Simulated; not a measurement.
# Pd6Pb6, r2SCAN: a self-consistent calculation at fixed positions

Program: an electronic-structure code (development build), plane waves with its own PAW datasets. The cell is a known structure type with other elements put in, then strained and with its atoms displaced. It was generated, and needn't be a real material.

## Input

Lengths are in Å, energies in eV and positions fractional. Keys for the starting density, mixing and convergence are left out.

```yaml
crystal:
  lattice:
    - [6.184197, 3.763646, -0.091357]
    - [6.127643, -3.66591, 0.047197]
    - [0.021631, 0.11729, -6.058365]
  atoms:
    - { symbol: Pd, position: [0.945714, 0.055146, 0.98477] }
    - { symbol: Pd, position: [0.053546, 0.94092, 0.475675] }
    - { symbol: Pb, position: [0.657342, 0.987762, 0.689655] }
    - { symbol: Pb, position: [0.348948, 0.006506, 0.186686] }
    - { symbol: Pb, position: [0.01938, 0.339716, 0.69883] }
    - { symbol: Pb, position: [0.981588, 0.653898, 0.195669] }
    - { symbol: Pb, position: [0.282972, 0.720058, 0.798271] }
    - { symbol: Pb, position: [0.715063, 0.289151, 0.294082] }
    - { symbol: Pd, position: [0.416909, 0.335225, 0.993478] }
    - { symbol: Pd, position: [0.573367, 0.669864, 0.500797] }
    - { symbol: Pd, position: [0.660164, 0.585182, 0.995988] }
    - { symbol: Pd, position: [0.332331, 0.421618, 0.491398] }
kpoints:
  mp_grid: { grid: [3, 3, 3], shift: [0.5, 0.0, 0.0] }
magnetization:
  spin_polarized: false
scf:
  occupations: { method: fermi_dirac }
  lower_state_search: "off"
hamiltonian:
  pseudopotentials: { kind: paw }
  xc: r2scan
basis:
  ecutwfc: 500
```

## Result

- Free energy: -113441.8202 eV per cell, -9453.4850 eV per atom (its zero depends on the PAW datasets)
- Energy extrapolated to zero smearing: -113441.7292 eV per cell
- Valence electrons: 192
- k-points at the start of the run: 14
- Spin: not polarised

Electrons near each atom are the smooth valence density's integral over a sphere (radii in Å: Pd 1.40, Pb 1.40). The spheres may overlap, only waves up to 11 Å⁻¹ are summed, and the values aren't ionic charges.

| Atom | Electrons |
|---|---|
| Pd 1 | 17.35 |
| Pd 2 | 17.29 |
| Pb 3 | 11.97 |
| Pb 4 | 11.97 |
| Pb 5 | 11.95 |
| Pb 6 | 11.96 |
| Pb 7 | 12.25 |
| Pb 8 | 12.25 |
| Pd 9 | 17.24 |
| Pd 10 | 17.29 |
| Pd 11 | 17.27 |
| Pd 12 | 17.25 |

Long-wave Fourier components of the smooth valence density, as the integral over the cell of the density times exp(-iG·r), in electrons:

| h k l | d, Å | Re | Im |
|---|---|---|---|
| 1 0 0 | 6.402 | -9.64 | -1.04 |
| 0 1 0 | 6.315 | -8.50 | 1.55 |
| 1 1 0 | 6.155 | 28.0 | -0.27 |
| 0 0 1 | 6.055 | 0.84 | -0.56 |
| 1 0 1 | 4.481 | 3.74 | 8.96 |
| 0 1 -1 | 4.435 | 3.10 | -10.7 |
| 1 1 1 | 4.331 | 0.12 | -2.27 |
| 1 0 -1 | 4.322 | -3.93 | 10.3 |
| 0 1 1 | 4.309 | -2.66 | -10.3 |
| 1 1 -1 | 4.302 | -0.77 | -0.86 |
| 1 -1 0 | 3.712 | 33.0 | 1.87 |
| 2 1 0 | 3.615 | 37.4 | 1.55 |
| 1 2 0 | 3.568 | 39.0 | 0.22 |
| 1 -1 1 | 3.220 | -33.1 | -17.2 |

This state isn't known to be the ground state.
